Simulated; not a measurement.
# Ag4In2Li2, LDA: a self-consistent calculation at fixed positions

Program: an electronic-structure code (development build), plane waves with its own PAW datasets. The cell is strained, with displaced atoms. It was generated, and needn't be a real material.

## Input

Lengths are in Å, energies in eV and positions fractional. Keys for the starting density, mixing and convergence are left out.

```yaml
crystal:
  lattice:
    - [-3.224096, 6.51821, 3.251204]
    - [3.218019, 0.012668, 3.219791]
    - [3.235483, 3.267196, -0.004796]
  atoms:
    - { symbol: Ag, position: [0.13971, 0.402162, 0.208258] }
    - { symbol: Ag, position: [0.636869, 0.886708, 0.259937] }
    - { symbol: Ag, position: [0.394879, 0.14695, 0.743254] }
    - { symbol: Ag, position: [0.871537, 0.654675, 0.716937] }
    - { symbol: In, position: [0.976937, 0.966118, 0.035768] }
    - { symbol: In, position: [0.494136, 0.526444, 0.005395] }
    - { symbol: Li, position: [0.240837, 0.789236, 0.509917] }
    - { symbol: Li, position: [0.75412, 0.279226, 0.454713] }
kpoints:
  mp_grid: { grid: [3, 5, 5], shift: [0.5, 0.0, 0.0] }
magnetization:
  spin_polarized: false
scf:
  occupations: { method: gaussian, width: 0.1863 }
  lower_state_search: "off"
hamiltonian:
  pseudopotentials: { kind: paw }
  xc: lda
basis:
  ecutwfc: 420
```

## Result

- Free energy: -41151.7760 eV per cell, -5143.9720 eV per atom (its zero depends on the PAW datasets)
- Energy extrapolated to zero smearing: -41151.7595 eV per cell
- Valence electrons: 108
- k-points at the start of the run: 38
- Spin: not polarised

Electrons near each atom are the smooth valence density's integral over a sphere (radii in Å: Ag 1.40, In 1.40, Li 1.40). The spheres may overlap, only waves up to 11 Å⁻¹ are summed, and the values aren't ionic charges.

| Atom | Electrons |
|---|---|
| Ag 1 | 18.14 |
| Ag 2 | 18.19 |
| Ag 3 | 18.13 |
| Ag 4 | 18.19 |
| In 5 | 11.68 |
| In 6 | 11.66 |
| Li 7 | 2.79 |
| Li 8 | 2.88 |

Long-wave Fourier components of the smooth valence density, as the integral over the cell of the density times exp(-iG·r), in electrons:

| h k l | d, Å | Re | Im |
|---|---|---|---|
| 1 0 0 | 7.494 | -1.86 | 2.98 |
| 1 0 1 | 3.928 | 0.79 | -7.34 |
| 0 1 1 | 3.896 | -1.95 | -1.76 |
| 0 1 0 | 3.887 | -0.25 | 4.96 |
| 0 0 1 | 3.750 | 12.8 | -2.56 |
| 2 0 0 | 3.747 | 11.4 | 3.02 |
| 1 1 1 | 3.742 | 14.0 | 0.14 |
| 1 -1 0 | 3.723 | 15.6 | 0.50 |
| 2 0 1 | 3.260 | -32.3 | 2.63 |
| 1 1 0 | 3.230 | -32.5 | 12.1 |
| 1 -1 -1 | 3.228 | -33.3 | 5.63 |
| 2 1 1 | 2.981 | 2.96 | 8.05 |
| 1 0 -1 | 2.974 | 0.94 | -1.42 |
| 2 -1 0 | 2.965 | 2.09 | 2.46 |

This state isn't known to be the ground state.
